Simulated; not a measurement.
# Pt4Hg2Br4, RPBE: a self-consistent calculation at fixed positions

Program: an electronic-structure code (development build), plane waves with its own PAW datasets. The cell is a known structure type with other elements put in, at an estimated volume, with no exact symmetry. It was generated, and needn't be a real material.

## Input

Lengths are in Å, energies in eV and positions fractional. Keys for the starting density, mixing and convergence are left out.

```yaml
crystal:
  lattice:
    - [4.22888787, 0.01317143, -0.02576441]
    - [0.02610235, 8.28796891, -0.01032687]
    - [-2.06832668, -0.01443083, 6.50995259]
  atoms:
    - { symbol: Pt, position: [0.568891, 0.142051, 0.361356] }
    - { symbol: Pt, position: [0.337991, 0.642865, 0.061928] }
    - { symbol: Pt, position: [0.384603, 0.851621, 0.571341] }
    - { symbol: Pt, position: [0.592584, 0.339015, 0.899796] }
    - { symbol: Hg, position: [0.970521, 0.970642, 0.002221] }
    - { symbol: Hg, position: [0.997776, 0.490709, 0.515576] }
    - { symbol: Br, position: [0.204924, 0.396385, 0.258651] }
    - { symbol: Br, position: [0.805743, 0.835702, 0.271643] }
    - { symbol: Br, position: [0.85313, 0.628233, 0.817268] }
    - { symbol: Br, position: [0.180346, 0.126395, 0.75615] }
kpoints:
  mp_grid: { grid: [5, 2, 3], shift: [0.0, 0.5, 0.0] }
magnetization:
  spin_polarized: false
scf:
  occupations: { method: fermi_dirac }
  lower_state_search: "off"
hamiltonian:
  pseudopotentials: { kind: paw }
  xc: rpbe
basis:
  ecutwfc: 420
```

## Result

- Free energy: -88952.8984 eV per cell, -8895.2898 eV per atom (its zero depends on the PAW datasets)
- Energy extrapolated to zero smearing: -88952.8257 eV per cell
- Valence electrons: 140
- k-points at the start of the run: 15
- Spin: not polarised

Electrons near each atom are the smooth valence density's integral over a sphere (radii in Å: Pt 1.40, Hg 1.40, Br 1.40). The spheres may overlap, only waves up to 11 Å⁻¹ are summed, and the values aren't ionic charges.

| Atom | Electrons |
|---|---|
| Pt 1 | 16.70 |
| Pt 2 | 17.09 |
| Pt 3 | 16.71 |
| Pt 4 | 16.77 |
| Hg 5 | 18.61 |
| Hg 6 | 18.65 |
| Br 7 | 6.27 |
| Br 8 | 6.18 |
| Br 9 | 6.39 |
| Br 10 | 6.14 |

Long-wave Fourier components of the smooth valence density, as its integral over the cell times exp(-iG·r), in electrons:

| h k l | d, Å | Re | Im |
|---|---|---|---|
| 0 1 0 | 8.288 | -0.75 | 3.18 |
| 0 0 1 | 6.497 | 4.56 | -0.88 |
| 0 1 -1 | 5.119 | 2.92 | 6.72 |
| 0 1 1 | 5.107 | 1.77 | -2.36 |
| 0 2 0 | 4.144 | 12.4 | 5.36 |
| 1 0 0 | 4.022 | -3.91 | -5.06 |
| 1 0 -1 | 4.020 | 1.87 | -0.50 |
| 1 1 -1 | 3.627 | 27.0 | 10.6 |
| 1 1 0 | 3.626 | 11.0 | 11.8 |
| 1 -1 0 | 3.611 | -19.3 | -3.84 |
| 1 -1 -1 | 3.607 | 27.4 | -2.66 |
| 0 2 -1 | 3.498 | 9.74 | -3.82 |
| 0 2 1 | 3.490 | -15.0 | -3.76 |
| 0 0 2 | 3.249 | 32.0 | 6.13 |

This state isn't known to be the ground state.
